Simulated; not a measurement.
# ZnNiCu2SmB6, PBE: a self-consistent calculation at fixed positions

Program: an electronic-structure code (development build), plane waves with its own PAW datasets. The cell is a stack of two films. It was generated, and needn't be a real material.

## Input

Lengths are in Å, energies in eV and positions fractional. Keys for the starting density, mixing and convergence are left out.

```yaml
crystal:
  lattice:
    - [3.692917, 0.105257, -0.055478]
    - [0.105257, 3.953333, 0.170539]
    - [-0.124469, 0.382615, 8.542834]
  atoms:
    - { symbol: Zn, position: [0.41231, 0.638566, 0.083096] }
    - { symbol: Ni, position: [0.879774, 0.15362, 0.093813] }
    - { symbol: Cu, position: [0.89751, 0.653921, 0.274899] }
    - { symbol: Cu, position: [0.392856, 0.146429, 0.275532] }
    - { symbol: Sm, position: [0.491571, 0.491182, 0.605804] }
    - { symbol: B, position: [0.995786, 0.291469, 0.866449] }
    - { symbol: B, position: [0.994515, 0.701185, 0.875345] }
    - { symbol: B, position: [0.010836, 0.989497, 0.49773] }
    - { symbol: B, position: [0.003739, 0.989564, 0.72443] }
    - { symbol: B, position: [0.282075, 0.988621, 0.88686] }
    - { symbol: B, position: [0.701194, 0.989912, 0.892215] }
kpoints:
  mp_grid: { grid: [5, 5, 2], shift: [0.5, 0.5, 0.5] }
magnetization:
  spin_polarized: false
scf:
  occupations: { method: fermi_dirac }
  lower_state_search: "off"
hamiltonian:
  pseudopotentials: { kind: paw }
  xc: pbe
basis:
  ecutwfc: 420
```

## Result

- Free energy: -31581.4530 eV per cell, -2871.0412 eV per atom (its zero depends on the PAW datasets)
- Energy extrapolated to zero smearing: -31581.0572 eV per cell
- Valence electrons: 102
- k-points at the start of the run: 25
- Spin: not polarised

Electrons near each atom are the smooth valence density's integral over a sphere (radii in Å: Zn 1.40, Ni 1.38, Cu 1.40, Sm 1.40, B 1.15). The spheres may overlap, only waves up to 11 Å⁻¹ are summed, and the values aren't ionic charges.

| Atom | Electrons |
|---|---|
| Zn 1 | 11.63 |
| Ni 2 | 18.01 |
| Cu 3 | 18.61 |
| Cu 4 | 18.58 |
| Sm 5 | 13.67 |
| B 6 | 3.81 |
| B 7 | 3.90 |
| B 8 | 2.46 |
| B 9 | 3.38 |
| B 10 | 4.01 |
| B 11 | 3.89 |

Long-wave Fourier components of the smooth valence density, as its integral over the cell times exp(-iG·r), in electrons:

| h k l | d, Å | Re | Im |
|---|---|---|---|
| 0 0 1 | 8.515 | 11.8 | -32.3 |
| 0 0 2 | 4.258 | -17.1 | -15.9 |
| 0 1 0 | 3.937 | -1.08 | -4.81 |
| 0 1 1 | 3.701 | 7.22 | -8.73 |
| 1 0 0 | 3.687 | -0.76 | 4.27 |
| 0 1 -1 | 3.458 | 12.0 | 1.73 |
| 1 0 -1 | 3.425 | 6.33 | 9.53 |
| 1 0 1 | 3.344 | 12.5 | 0.18 |
| 0 1 2 | 3.028 | -7.20 | 6.52 |
| 0 0 3 | 2.838 | 9.56 | 14.5 |
| 1 0 -2 | 2.834 | -6.75 | -5.17 |
| 1 1 0 | 2.771 | 2.35 | 3.44 |
| 0 1 -2 | 2.770 | 3.66 | -8.35 |
| 1 0 2 | 2.743 | 2.15 | 7.82 |

This state isn't known to be the ground state.
